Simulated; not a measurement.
# Ru2O4, r2SCANh: a self-consistent calculation at fixed positions

Program: an electronic-structure code (development build), plane waves with its own PAW datasets. The cell matches entry 2101930 of the Crystallography Open Database, at 0.991 times its volume per atom.

## Input

Lengths are in Å, energies in eV and positions fractional. Keys for the starting density, mixing and convergence are left out.

```yaml
crystal:
  lattice:
    - [4.47979963, 0.0, 0.0]
    - [0.0, 4.47979963, 0.0]
    - [0.0, 0.0, 3.09721522]
  atoms:
    - { symbol: Ru, position: [0.0, 0.0, 0.0], spin: 2.0 }
    - { symbol: Ru, position: [0.5, 0.5, 0.5], spin: 2.0 }
    - { symbol: O, position: [0.3056, 0.3056, 0.0] }
    - { symbol: O, position: [0.1944, 0.8056, 0.5] }
    - { symbol: O, position: [0.6944, 0.6944, 0.0] }
    - { symbol: O, position: [0.8056, 0.1944, 0.5] }
kpoints:
  mp_grid: { grid: [2, 2, 4], shift: [0, 0, 0] }
magnetization:
  spin_polarized: true
scf:
  occupations: { method: fermi_dirac }
hamiltonian:
  pseudopotentials: { kind: paw }
  xc: r2scanh
basis:
  ecutwfc: 500
```

## Result

The hybrid ran on the mesh above. Its free energy and density were then corrected to a 4×4×6 mesh, by adding the change that an r2SCAN run showed between the two meshes.

- Free energy: -14050.4354 eV per cell, -2341.7392 eV per atom (its zero depends on the PAW datasets)
- Valence electrons: 56
- Spin: collinear
- Total spin moment of the cell: about 0.0 μB

Electrons near each atom are the smooth valence density's integral over a sphere (radii in Å: Ru 1.40, O 0.95). The spheres may overlap, only waves up to 11 Å⁻¹ are summed, and the values aren't ionic charges. The spin moments are the program's own, from other spheres that don't overlap.

| Atom | Electrons | Spin moment, μB |
|---|---|---|
| Ru 1 | 15.83 | -0.94 |
| Ru 2 | 15.83 | 0.94 |
| O 3 | 5.80 | -0.01 |
| O 4 | 5.80 | 0.01 |
| O 5 | 5.80 | -0.01 |
| O 6 | 5.80 | 0.01 |

Long-wave Fourier components of the smooth valence density, as its integral over the cell times exp(-iG·r), in electrons:

| h k l | d, Å | Re | Im |
|---|---|---|---|
| 1 1 0 | 3.168 | 21.9 | 0.00 |
| 1 -1 0 | 3.168 | 21.9 | 0.00 |
| 0 1 1 | 2.548 | 10.7 | 0.00 |
| 0 1 -1 | 2.548 | 10.7 | 0.00 |
| 1 0 1 | 2.548 | 10.7 | 0.00 |
| 1 0 -1 | 2.548 | 10.7 | 0.00 |
| 0 2 0 | 2.240 | 3.15 | 0.00 |
| 2 0 0 | 2.240 | 3.15 | 0.00 |
| 1 1 1 | 2.215 | -12.0 | 0.00 |
| 1 1 -1 | 2.215 | -12.0 | 0.00 |
| 1 -1 1 | 2.215 | 12.0 | 0.00 |
| 1 -1 -1 | 2.215 | 12.0 | 0.00 |
| 1 2 0 | 2.003 | 7.48 | 0.00 |
| 1 -2 0 | 2.003 | -7.48 | 0.00 |

This state isn't known to be the ground state.
